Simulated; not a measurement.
# Ni3Se3, r2SCAN: a self-consistent calculation at fixed positions

Program: an electronic-structure code (development build), plane waves with its own PAW datasets. The cell is a known structure type with other elements put in, at an estimated volume. It was generated, and needn't be a real material.

## Input

Lengths are in Å, energies in eV and positions fractional. Keys for the starting density, mixing and convergence are left out.

```yaml
crystal:
  lattice:
    - [5.99350495, 0.0, 0.0]
    - [-2.68364542, 5.35911839, 0.0]
    - [-2.68364542, -4.34519529, 3.1367917]
  atoms:
    - { symbol: Ni, position: [0.0, 0.33, 0.0] }
    - { symbol: Ni, position: [0.0, 0.0, 0.33] }
    - { symbol: Ni, position: [0.33, 0.0, 0.0] }
    - { symbol: Se, position: [0.7, 0.7, 0.43] }
    - { symbol: Se, position: [0.43, 0.7, 0.7] }
    - { symbol: Se, position: [0.7, 0.43, 0.7] }
kpoints:
  mp_grid: { grid: [6, 6, 6], shift: [0.5, 0.5, 0.5] }
magnetization:
  spin_polarized: false
scf:
  occupations: { method: fermi_dirac }
  lower_state_search: "off"
hamiltonian:
  pseudopotentials: { kind: paw }
  xc: r2scan
basis:
  ecutwfc: 500
```

## Result

- Free energy: -33969.1042 eV per cell, -5661.5174 eV per atom (its zero depends on the PAW datasets)
- Energy extrapolated to zero smearing: -33969.0240 eV per cell
- Valence electrons: 102
- k-points at the start of the run: 28
- Spin: not polarised

Electrons near each atom are the smooth valence density's integral over a sphere (radii in Å: Ni 1.38, Se 1.40). The spheres may overlap, only waves up to 11 Å⁻¹ are summed, and the values aren't ionic charges.

| Atom | Electrons |
|---|---|
| Ni 1 | 17.63 |
| Ni 2 | 17.63 |
| Ni 3 | 17.63 |
| Se 4 | 15.23 |
| Se 5 | 15.23 |
| Se 6 | 15.23 |

Long-wave Fourier components of the smooth valence density, as its integral over the cell times exp(-iG·r), in electrons:

| h k l | d, Å | Re | Im |
|---|---|---|---|
| 0 1 -1 | 5.099 | 10.8 | 0.00 |
| 1 0 -1 | 5.099 | 10.8 | 0.00 |
| 1 -1 0 | 5.099 | 10.8 | 0.00 |
| 0 0 1 | 3.137 | 4.17 | 4.29 |
| 0 1 0 | 3.137 | 4.17 | 4.29 |
| 1 0 0 | 3.137 | 4.17 | 4.29 |
| 1 1 -2 | 2.944 | -33.3 | -11.1 |
| 1 -2 1 | 2.944 | -33.3 | -11.1 |
| 2 -1 -1 | 2.944 | -33.3 | 11.1 |
| 1 1 -1 | 2.672 | -26.8 | -18.0 |
| 1 -1 1 | 2.672 | -26.8 | -18.0 |
| 1 -1 -1 | 2.672 | -26.8 | 18.0 |
| 0 2 -2 | 2.550 | -10.0 | 0.00 |
| 2 0 -2 | 2.550 | -10.0 | 0.00 |

This state isn't known to be the ground state.
